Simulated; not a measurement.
# Bi2IO4Lu, PBE: a self-consistent calculation at fixed positions

Program: an electronic-structure code (development build), plane waves with its own PAW datasets. The cell is strained, with displaced atoms. It was generated, and needn't be a real material.

## Input

Lengths are in Å, energies in eV and positions fractional. Keys for the starting density, mixing and convergence are left out.

```yaml
crystal:
  lattice:
    - [3.916479, -0.041327, -0.04196]
    - [-0.041327, 3.966941, 0.010489]
    - [-0.103446, 0.025859, 9.688431]
  atoms:
    - { symbol: Bi, position: [0.548697, 0.488774, 0.765664] }
    - { symbol: Bi, position: [0.49931, 0.463766, 0.261942] }
    - { symbol: I, position: [0.074667, 0.903942, 0.486487] }
    - { symbol: O, position: [0.466668, 0.995091, 0.862662] }
    - { symbol: O, position: [0.985759, 0.517027, 0.864897] }
    - { symbol: O, position: [0.482771, 0.949362, 0.129046] }
    - { symbol: O, position: [0.059269, 0.495207, 0.119902] }
    - { symbol: Lu, position: [0.991678, 0.005801, 0.98312] }
kpoints:
  mp_grid: { grid: [5, 5, 2], shift: [0.5, 0.0, 0.0] }
magnetization:
  spin_polarized: false
scf:
  occupations: { method: fermi_dirac }
  lower_state_search: "off"
hamiltonian:
  pseudopotentials: { kind: paw }
  xc: pbe
basis:
  ecutwfc: 420
```

## Result

- Free energy: -49311.5391 eV per cell, -6163.9424 eV per atom (its zero depends on the PAW datasets)
- Energy extrapolated to zero smearing: -49311.5388 eV per cell
- Valence electrons: 96
- k-points at the start of the run: 26
- Spin: not polarised

Electrons near each atom are the smooth valence density's integral over a sphere (radii in Å: Bi 1.40, I 1.40, O 0.95, Lu 1.40). The spheres may overlap, only waves up to 11 Å⁻¹ are summed, and the values aren't ionic charges.

| Atom | Electrons |
|---|---|
| Bi 1 | 12.96 |
| Bi 2 | 12.62 |
| I 3 | 15.12 |
| O 4 | 5.74 |
| O 5 | 5.81 |
| O 6 | 5.61 |
| O 7 | 5.63 |
| Lu 8 | 22.97 |

Long-wave Fourier components of the smooth valence density, as its integral over the cell times exp(-iG·r), in electrons:

| h k l | d, Å | Re | Im |
|---|---|---|---|
| 0 0 1 | 9.687 | 24.0 | 1.63 |
| 0 0 2 | 4.843 | 10.6 | 10.3 |
| 0 1 0 | 3.966 | 10.1 | 5.57 |
| 1 0 0 | 3.915 | 11.0 | -4.70 |
| 0 1 1 | 3.677 | 8.38 | -4.83 |
| 0 1 -1 | 3.664 | 9.02 | -6.85 |
| 1 0 -1 | 3.657 | 12.9 | 2.50 |
| 1 0 1 | 3.603 | 3.97 | 6.41 |
| 0 0 3 | 3.229 | -8.47 | 1.36 |
| 1 0 -2 | 3.077 | 43.8 | -8.96 |
| 0 1 2 | 3.076 | 40.7 | 9.98 |
| 0 1 -2 | 3.061 | 40.1 | 4.69 |
| 1 0 2 | 3.014 | 40.1 | -2.97 |
| 1 -1 0 | 2.816 | 18.2 | -10.3 |

This state isn't known to be the ground state.
